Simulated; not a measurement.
# Cl8Th2, PBE with spin-orbit coupling: a self-consistent calculation at fixed positions

Program: an electronic-structure code (development build), plane waves with its own PAW datasets. The cell is strained, with displaced atoms. It was generated, and needn't be a real material.

## Input

Lengths are in Å, energies in eV and positions fractional. Keys for the starting density, mixing and convergence are left out.

```yaml
crystal:
  lattice:
    - [-4.201897, 4.051116, 3.480351]
    - [4.299883, -4.327486, 3.905907]
    - [4.14971, 4.275299, -3.79452]
  atoms:
    - { symbol: Cl, position: [0.379466, 0.79604, 0.572] }
    - { symbol: Cl, position: [0.762127, 0.707646, 0.431673] }
    - { symbol: Cl, position: [0.697669, 0.792143, 0.938706] }
    - { symbol: Cl, position: [0.765061, 0.383587, 0.036812] }
    - { symbol: Cl, position: [0.608057, 0.163038, 0.384206] }
    - { symbol: Cl, position: [0.240646, 0.665995, 0.939105] }
    - { symbol: Cl, position: [0.224676, 0.173586, 0.054618] }
    - { symbol: Cl, position: [0.161668, 0.230082, 0.543872] }
    - { symbol: Th, position: [0.837585, 0.112102, 0.72675] }
    - { symbol: Th, position: [0.095218, 0.883946, 0.20443] }
kpoints:
  mp_grid: { grid: [4, 3, 3], shift: [0.5, 0.5, 0.5] }
magnetization:
  noncollinear: true
  spin_orbit: true
scf:
  occupations: { method: fermi_dirac }
hamiltonian:
  pseudopotentials: { kind: paw_fr }
  xc: pbe
basis:
  ecutwfc: 420
```

## Result

- Free energy: -35269.8620 eV per cell, -3526.9862 eV per atom (its zero depends on the PAW datasets)
- Energy extrapolated to zero smearing: -35269.8620 eV per cell
- Valence electrons: 80
- k-points at the start of the run: 18
- Spin: spinor wavefunctions, with every site's spin moment under 0.01 μB

Electrons near each atom are the smooth valence density's integral over a sphere (radii in Å: Cl 1.28, Th 1.40). The spheres may overlap, only waves up to 11 Å⁻¹ are summed, and the values aren't ionic charges.

| Atom | Electrons |
|---|---|
| Cl 1 | 6.30 |
| Cl 2 | 6.23 |
| Cl 3 | 6.35 |
| Cl 4 | 6.25 |
| Cl 5 | 6.29 |
| Cl 6 | 6.24 |
| Cl 7 | 6.35 |
| Cl 8 | 6.30 |
| Th 9 | 8.51 |
| Th 10 | 8.60 |

Long-wave Fourier components of the smooth valence density, as its integral over the cell times exp(-iG·r), in electrons:

| h k l | d, Å | Re | Im |
|---|---|---|---|
| 1 -1 0 | 5.956 | 1.87 | 1.65 |
| 0 0 1 | 5.891 | 2.59 | -0.89 |
| 0 1 -1 | 5.730 | -7.40 | 3.28 |
| 0 1 0 | 5.625 | 13.1 | 2.34 |
| 1 0 -1 | 5.483 | 8.84 | -0.61 |
| 1 0 0 | 5.319 | 5.46 | 2.59 |
| 1 -1 -1 | 4.223 | 18.5 | -1.43 |
| 1 -1 1 | 4.154 | -18.5 | -7.00 |
| 1 1 -1 | 3.684 | 3.00 | -1.81 |
| 1 -2 1 | 3.450 | 2.89 | -0.03 |
| 1 -2 0 | 3.445 | 4.46 | 1.85 |
| 0 1 -2 | 3.391 | -1.39 | 5.06 |
| 1 0 -2 | 3.356 | 4.83 | 2.97 |
| 0 1 1 | 3.326 | -3.67 | 1.15 |

This state isn't known to be the ground state.
